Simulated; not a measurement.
# Bi4Th2, r2SCAN: a self-consistent calculation at fixed positions

Program: an electronic-structure code (development build), plane waves with its own PAW datasets. The cell is strained, with displaced atoms. It was generated, and needn't be a real material.

## Input

Lengths are in Å, energies in eV and positions fractional. Keys for the starting density, mixing and convergence are left out.

```yaml
crystal:
  lattice:
    - [4.572916, 0.023037, 0.005178]
    - [0.023037, 4.582124, -0.014968]
    - [0.010719, -0.030982, 9.376772]
  atoms:
    - { symbol: Bi, position: [0.028188, 0.979337, 0.008236] }
    - { symbol: Bi, position: [0.438169, 0.535654, 0.025214] }
    - { symbol: Bi, position: [0.496924, 0.983781, 0.60965] }
    - { symbol: Bi, position: [0.042481, 0.449199, 0.37714] }
    - { symbol: Th, position: [0.515301, 0.082802, 0.260191] }
    - { symbol: Th, position: [0.983282, 0.522027, 0.706] }
kpoints:
  mp_grid: { grid: [4, 4, 2], shift: [0.5, 0.5, 0.0] }
magnetization:
  spin_polarized: false
scf:
  occupations: { method: fermi_dirac }
  lower_state_search: "off"
hamiltonian:
  pseudopotentials: { kind: paw }
  xc: r2scan
basis:
  ecutwfc: 500
```

## Result

- Free energy: -76135.4741 eV per cell, -12689.2457 eV per atom (its zero depends on the PAW datasets)
- Energy extrapolated to zero smearing: -76135.4296 eV per cell
- Valence electrons: 84
- k-points at the start of the run: 16
- Spin: not polarised

Electrons near each atom are the smooth valence density's integral over a sphere (radii in Å: Bi 1.40, Th 1.40). The spheres may overlap, only waves up to 11 Å⁻¹ are summed, and the values aren't ionic charges.

| Atom | Electrons |
|---|---|
| Bi 1 | 13.00 |
| Bi 2 | 13.03 |
| Bi 3 | 13.01 |
| Bi 4 | 13.11 |
| Th 5 | 8.57 |
| Th 6 | 8.42 |

Long-wave Fourier components of the smooth valence density, as the integral over the cell of the density times exp(-iG·r), in electrons:

| h k l | d, Å | Re | Im |
|---|---|---|---|
| 0 0 1 | 9.377 | 3.29 | -4.17 |
| 0 0 2 | 4.688 | 11.1 | -7.29 |
| 0 1 0 | 4.582 | -0.09 | -1.02 |
| 1 0 0 | 4.573 | 0.17 | -7.94 |
| 0 1 -1 | 4.127 | 7.27 | 1.70 |
| 1 0 1 | 4.114 | -2.32 | -4.49 |
| 1 0 -1 | 4.106 | 2.79 | -3.09 |
| 0 1 1 | 4.106 | -5.74 | 8.56 |
| 0 1 -2 | 3.288 | -3.14 | 17.1 |
| 1 0 2 | 3.277 | 1.24 | 10.2 |
| 1 0 -2 | 3.270 | -1.06 | -21.1 |
| 0 1 2 | 3.266 | 6.75 | -7.46 |
| 1 1 0 | 3.253 | -8.04 | 2.24 |
| 1 -1 0 | 3.220 | -8.43 | 4.92 |

This state isn't known to be the ground state.
